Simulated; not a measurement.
# SeGeNi4, r2SCAN: a self-consistent calculation at fixed positions

Program: an electronic-structure code (development build), plane waves with its own PAW datasets. The cell is a known structure type with other elements put in, then strained and with its atoms displaced. It was generated, and needn't be a real material.

## Input

Lengths are in Å, energies in eV and positions fractional. Keys for the starting density, mixing and convergence are left out.

```yaml
crystal:
  lattice:
    - [-0.042934, 3.278127, 3.350014]
    - [3.306538, -0.057193, 3.364274]
    - [3.246938, 3.232787, 0.002406]
  atoms:
    - { symbol: Se, position: [0.754547, 0.748399, 0.740321] }
    - { symbol: Ge, position: [0.007112, 0.016101, 0.975986] }
    - { symbol: Ni, position: [0.346455, 0.406833, 0.362195] }
    - { symbol: Ni, position: [0.864145, 0.380803, 0.377219] }
    - { symbol: Ni, position: [0.349754, 0.39493, 0.890847] }
    - { symbol: Ni, position: [0.362462, 0.867321, 0.384162] }
kpoints:
  mp_grid: { grid: [5, 5, 5], shift: [0.5, 0.0, 0.5] }
magnetization:
  spin_polarized: false
scf:
  occupations: { method: fermi_dirac }
  lower_state_search: "off"
hamiltonian:
  pseudopotentials: { kind: paw }
  xc: r2scan
basis:
  ecutwfc: 500
```

## Result

- Free energy: -33159.8517 eV per cell, -5526.6419 eV per atom (its zero depends on the PAW datasets)
- Energy extrapolated to zero smearing: -33159.7363 eV per cell
- Valence electrons: 102
- k-points at the start of the run: 63
- Spin: not polarised

Electrons near each atom are the smooth valence density's integral over a sphere (radii in Å: Se 1.40, Ge 1.40, Ni 1.38). The spheres may overlap, only waves up to 11 Å⁻¹ are summed, and the values aren't ionic charges.

| Atom | Electrons |
|---|---|
| Se 1 | 15.05 |
| Ge 2 | 12.95 |
| Ni 3 | 18.13 |
| Ni 4 | 18.02 |
| Ni 5 | 18.10 |
| Ni 6 | 18.03 |

Long-wave Fourier components of the smooth valence density, as its integral over the cell times exp(-iG·r), in electrons:

| h k l | d, Å | Re | Im |
|---|---|---|---|
| 0 1 0 | 3.876 | -14.7 | -5.44 |
| 1 0 0 | 3.854 | -6.06 | -12.9 |
| 1 1 1 | 3.786 | -9.43 | 9.40 |
| 0 0 1 | 3.782 | -10.1 | -8.50 |
| 1 1 0 | 3.356 | 0.65 | -1.15 |
| 0 1 1 | 3.297 | -2.20 | -0.06 |
| 1 0 1 | 3.283 | -3.72 | 0.26 |
| 1 -1 0 | 2.363 | 16.1 | 6.29 |
| 1 2 1 | 2.358 | 17.2 | -2.56 |
| 0 1 -1 | 2.351 | 16.6 | -7.04 |
| 1 0 -1 | 2.346 | 17.3 | -3.61 |
| 2 1 1 | 2.343 | 17.4 | -1.17 |
| 1 1 2 | 2.291 | 17.1 | 2.64 |
| 1 2 0 | 2.027 | 20.7 | -25.3 |

This state isn't known to be the ground state.
